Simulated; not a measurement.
# Hf2Sc4, LDA: a self-consistent calculation at fixed positions

Program: an electronic-structure code (development build), plane waves with its own PAW datasets. The cell is a known structure type with other elements put in, at an estimated volume. It was generated, and needn't be a real material.

## Input

Lengths are in Å, energies in eV and positions fractional. Keys for the starting density, mixing and convergence are left out.

```yaml
crystal:
  lattice:
    - [0.0, 4.033752, 4.033752]
    - [4.033752, 0.0, 4.033752]
    - [4.033752, 4.033752, 0.0]
  atoms:
    - { symbol: Hf, position: [0.0, 0.0, 0.0] }
    - { symbol: Hf, position: [0.25, 0.25, 0.25] }
    - { symbol: Sc, position: [0.625, 0.625, 0.625] }
    - { symbol: Sc, position: [0.125, 0.625, 0.625] }
    - { symbol: Sc, position: [0.625, 0.625, 0.125] }
    - { symbol: Sc, position: [0.625, 0.125, 0.625] }
kpoints:
  mp_grid: { grid: [4, 4, 4], shift: [0.0, 0.0, 0.0] }
magnetization:
  spin_polarized: false
scf:
  occupations: { method: tetrahedron }
  lower_state_search: "off"
hamiltonian:
  pseudopotentials: { kind: paw }
  xc: lda
basis:
  ecutwfc: 420
```

## Result

- Free energy: -39307.1625 eV per cell, -6551.1938 eV per atom (its zero depends on the PAW datasets)
- Valence electrons: 96
- k-points at the start of the run: 8
- Spin: not polarised

Electrons near each atom are the smooth valence density's integral over a sphere (radii in Å: Hf 1.40, Sc 1.40). The spheres may overlap, only waves up to 11 Å⁻¹ are summed, and the values aren't ionic charges.

| Atom | Electrons |
|---|---|
| Hf 1 | 23.81 |
| Hf 2 | 23.81 |
| Sc 3 | 9.81 |
| Sc 4 | 9.81 |
| Sc 5 | 9.81 |
| Sc 6 | 9.81 |

Long-wave Fourier components of the smooth valence density, as its integral over the cell times exp(-iG·r), in electrons:

| h k l | d, Å | Re | Im |
|---|---|---|---|
| 0 0 1 | 4.658 | 9.57 | -9.57 |
| 0 1 0 | 4.658 | 9.57 | -9.57 |
| 1 0 0 | 4.658 | 9.57 | -9.57 |
| 1 1 1 | 4.658 | 9.57 | 9.57 |
| 0 1 -1 | 2.852 | 33.5 | 0.00 |
| 1 0 -1 | 2.852 | 33.5 | 0.00 |
| 1 1 2 | 2.852 | 33.5 | 0.00 |
| 1 -1 0 | 2.852 | 33.5 | 0.00 |
| 1 2 1 | 2.852 | 33.5 | 0.00 |
| 2 1 1 | 2.852 | 33.5 | 0.00 |
| 0 1 2 | 2.432 | 22.0 | 22.0 |
| 0 2 1 | 2.432 | 22.0 | 22.0 |
| 1 0 2 | 2.432 | 22.0 | 22.0 |
| 1 1 -1 | 2.432 | 22.0 | -22.0 |

This state isn't known to be the ground state.
